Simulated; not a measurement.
# Ag4Yb4, PBEsol: a self-consistent calculation at fixed positions

Program: an electronic-structure code (development build), plane waves with its own PAW datasets. The cell is strained, with displaced atoms. It was generated, and needn't be a real material.

## Input

Lengths are in Å, energies in eV and positions fractional. Keys for the starting density, mixing and convergence are left out.

```yaml
crystal:
  lattice:
    - [7.277624, 0.055507, -0.112138]
    - [0.034153, 4.54566, -0.014551]
    - [-0.089104, -0.018791, 5.892987]
  atoms:
    - { symbol: Ag, position: [0.064167, 0.233405, 0.602366] }
    - { symbol: Ag, position: [0.475914, 0.746486, 0.093792] }
    - { symbol: Ag, position: [0.508041, 0.253048, 0.865356] }
    - { symbol: Ag, position: [0.943571, 0.782124, 0.410745] }
    - { symbol: Yb, position: [0.170673, 0.228546, 0.134605] }
    - { symbol: Yb, position: [0.334563, 0.750617, 0.638948] }
    - { symbol: Yb, position: [0.666463, 0.257729, 0.358936] }
    - { symbol: Yb, position: [0.857628, 0.73879, 0.83433] }
kpoints:
  mp_grid: { grid: [3, 4, 3], shift: [0.5, 0.5, 0.0] }
magnetization:
  spin_polarized: false
scf:
  occupations: { method: fermi_dirac }
  lower_state_search: "off"
hamiltonian:
  pseudopotentials: { kind: paw }
  xc: pbesol
basis:
  ecutwfc: 420
```

## Result

- Free energy: -84796.5288 eV per cell, -10599.5661 eV per atom (its zero depends on the PAW datasets)
- Energy extrapolated to zero smearing: -84796.3205 eV per cell
- Valence electrons: 172
- k-points at the start of the run: 18
- Spin: not polarised

Electrons near each atom are the smooth valence density's integral over a sphere (radii in Å: Ag 1.40, Yb 1.40). The spheres may overlap, only waves up to 11 Å⁻¹ are summed, and the values aren't ionic charges.

| Atom | Electrons |
|---|---|
| Ag 1 | 18.28 |
| Ag 2 | 18.22 |
| Ag 3 | 18.23 |
| Ag 4 | 18.30 |
| Yb 5 | 22.02 |
| Yb 6 | 22.08 |
| Yb 7 | 22.01 |
| Yb 8 | 22.06 |

Long-wave Fourier components of the smooth valence density, as its integral over the cell times exp(-iG·r), in electrons:

| h k l | d, Å | Re | Im |
|---|---|---|---|
| 1 0 0 | 7.274 | -0.18 | -4.69 |
| 0 0 1 | 5.891 | -4.87 | 6.70 |
| 1 0 -1 | 4.648 | -27.1 | -6.13 |
| 0 1 0 | 4.545 | 4.54 | -0.07 |
| 1 0 1 | 4.511 | -17.4 | -3.41 |
| 1 1 0 | 3.881 | -0.76 | -0.71 |
| 1 -1 0 | 3.829 | 11.8 | -6.48 |
| 2 0 0 | 3.637 | 16.7 | 4.41 |
| 0 1 -1 | 3.609 | 19.9 | 1.78 |
| 0 1 1 | 3.588 | -25.0 | -3.90 |
| 1 1 -1 | 3.273 | -22.3 | -0.03 |
| 1 -1 -1 | 3.227 | 17.6 | 1.45 |
| 1 1 1 | 3.209 | -33.7 | -8.34 |
| 1 -1 1 | 3.194 | 27.7 | 0.37 |

This state isn't known to be the ground state.
